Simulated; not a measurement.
# Ge2Au4O8, PBE: a self-consistent calculation at fixed positions

Program: an electronic-structure code (development build), plane waves with its own PAW datasets. The cell is a known structure type with other elements put in, at an estimated volume. It was generated, and needn't be a real material.

## Input

Lengths are in Å, energies in eV and positions fractional. Keys for the starting density, mixing and convergence are left out.

```yaml
crystal:
  lattice:
    - [0.0, 5.984816, 0.0]
    - [5.984816, 0.0, 0.0]
    - [2.992408, 2.992408, -4.770856]
  atoms:
    - { symbol: Ge, position: [0.375, 0.125, 0.75] }
    - { symbol: Ge, position: [0.625, 0.875, 0.25] }
    - { symbol: Au, position: [0.5, 0.5, 0.0] }
    - { symbol: Au, position: [0.0, 0.5, 0.5] }
    - { symbol: Au, position: [0.0, 0.5, 0.0] }
    - { symbol: Au, position: [0.0, 0.0, 0.5] }
    - { symbol: O, position: [0.3447, 0.4758, 0.3436] }
    - { symbol: O, position: [0.9758, 0.3117, 0.8436] }
    - { symbol: O, position: [0.8117, 0.1806, 0.3436] }
    - { symbol: O, position: [0.6806, 0.8447, 0.8436] }
    - { symbol: O, position: [0.6553, 0.5242, 0.6564] }
    - { symbol: O, position: [0.0242, 0.6883, 0.1564] }
    - { symbol: O, position: [0.1883, 0.8194, 0.6564] }
    - { symbol: O, position: [0.3194, 0.1553, 0.1564] }
kpoints:
  mp_grid: { grid: [4, 4, 4], shift: [0.0, 0.0, 0.5] }
magnetization:
  spin_polarized: false
scf:
  occupations: { method: fermi_dirac }
  lower_state_search: "off"
hamiltonian:
  pseudopotentials: { kind: paw }
  xc: pbe
basis:
  ecutwfc: 420
```

## Result

- Free energy: -65706.8857 eV per cell, -4693.3490 eV per atom (its zero depends on the PAW datasets)
- Energy extrapolated to zero smearing: -65706.8852 eV per cell
- Valence electrons: 152
- k-points at the start of the run: 12
- Spin: not polarised

Electrons near each atom are the smooth valence density's integral over a sphere (radii in Å: Ge 1.40, Au 1.40, O 0.95). The spheres may overlap, only waves up to 11 Å⁻¹ are summed, and the values aren't ionic charges.

| Atom | Electrons |
|---|---|
| Ge 1 | 12.26 |
| Ge 2 | 12.26 |
| Au 3 | 19.09 |
| Au 4 | 19.09 |
| Au 5 | 19.09 |
| Au 6 | 19.09 |
| O 7 | 5.83 |
| O 8 | 5.83 |
| O 9 | 5.83 |
| O 10 | 5.83 |
| O 11 | 5.83 |
| O 12 | 5.83 |
| O 13 | 5.83 |
| O 14 | 5.83 |

Long-wave Fourier components of the smooth valence density, as its integral over the cell times exp(-iG·r), in electrons:

| h k l | d, Å | Re | Im |
|---|---|---|---|
| 0 1 0 | 5.070 | -18.7 | 0.00 |
| 0 1 1 | 5.070 | -18.7 | 0.00 |
| 1 0 0 | 5.070 | 18.7 | 0.00 |
| 1 0 1 | 5.070 | -18.7 | 0.00 |
| 1 1 0 | 3.166 | -17.6 | 0.00 |
| 1 1 2 | 3.166 | 17.6 | 0.00 |
| 1 -1 1 | 3.166 | 17.6 | 0.00 |
| 1 -1 -1 | 3.166 | -17.6 | 0.00 |
| 0 2 1 | 2.992 | -3.01 | 0.00 |
| 2 0 1 | 2.992 | 3.01 | 0.00 |
| 0 1 2 | 2.809 | -24.7 | 0.00 |
| 0 1 -1 | 2.809 | -24.7 | 0.00 |
| 1 0 2 | 2.809 | 24.7 | 0.00 |
| 1 0 -1 | 2.809 | -24.7 | 0.00 |

This state isn't known to be the ground state.
